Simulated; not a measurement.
# O2NaMn, a composed functional: a self-consistent calculation at fixed positions

Program: an electronic-structure code (development build), plane waves with its own PAW datasets. The cell is a known structure type with other elements put in, at an estimated volume. It was generated, and needn't be a real material.

## Input

Lengths are in Å, energies in eV and positions fractional. Keys for the starting density, mixing and convergence are left out.

```yaml
crystal:
  lattice:
    - [2.79805949, 0.0, 0.0]
    - [1.39866348, 5.34168647, 0.0]
    - [1.39752253, -0.03418172, 3.23472165]
  atoms:
    - { symbol: O, position: [0.425, 0.23, 0.92] }
    - { symbol: O, position: [0.575, 0.77, 0.08] }
    - { symbol: Na, position: [0.0, 0.5, 0.5] }
    - { symbol: Mn, position: [0.0, 0.0, 0.0], spin: 4.5 }
kpoints:
  mp_grid: { grid: [7, 4, 6], shift: [0, 0, 0] }
magnetization:
  spin_polarized: true
scf:
  occupations: { method: fermi_dirac }
hamiltonian:
  pseudopotentials: { kind: paw }
  xc:
    exchange: pbe
    correlation: pbe
    exx: { coeff: 0.279, omega: 0.282 }
basis:
  ecutwfc: 420
```

## Result

- Free energy: -6521.0890 eV per cell, -1630.2722 eV per atom (its zero depends on the PAW datasets)
- Energy extrapolated to zero smearing: -6521.0890 eV per cell
- Valence electrons: 36
- k-points at the start of the run: 86
- Spin: collinear
- Total spin moment of the cell: about 4.0 μB

Electrons near each atom are the smooth valence density's integral over a sphere (radii in Å: O 0.95, Na 1.40, Mn 1.40). The spheres may overlap, only waves up to 11 Å⁻¹ are summed, and the values aren't ionic charges. The spin moments are the program's own, from other spheres that don't overlap.

| Atom | Electrons | Spin moment, μB |
|---|---|---|
| O 1 | 5.77 | 0.05 |
| O 2 | 5.77 | 0.05 |
| Na 3 | 8.43 | 0.00 |
| Mn 4 | 15.27 | 3.23 |

Long-wave Fourier components of the smooth valence density, as the integral over the cell of the density times exp(-iG·r), in electrons:

| h k l | d, Å | Re | Im |
|---|---|---|---|
| 0 1 0 | 5.341 | 6.32 | 0.00 |
| 0 0 1 | 3.235 | 12.2 | 0.00 |
| 0 1 -1 | 2.780 | 13.0 | 0.00 |
| 0 1 1 | 2.754 | 21.2 | 0.00 |
| 0 2 0 | 2.671 | 7.70 | 0.00 |
| 1 1 0 | 2.500 | -1.58 | 0.00 |
| 1 0 1 | 2.499 | -1.58 | 0.00 |
| 1 0 0 | 2.495 | 8.15 | 0.00 |
| 1 1 1 | 2.494 | 8.15 | 0.00 |
| 1 2 0 | 2.087 | 18.2 | 0.00 |
| 1 -1 1 | 2.087 | 18.2 | 0.00 |
| 1 -1 0 | 2.079 | 4.44 | 0.00 |
| 1 2 1 | 2.079 | 4.44 | 0.00 |
| 0 2 -1 | 2.070 | -3.82 | 0.00 |

This state isn't known to be the ground state.
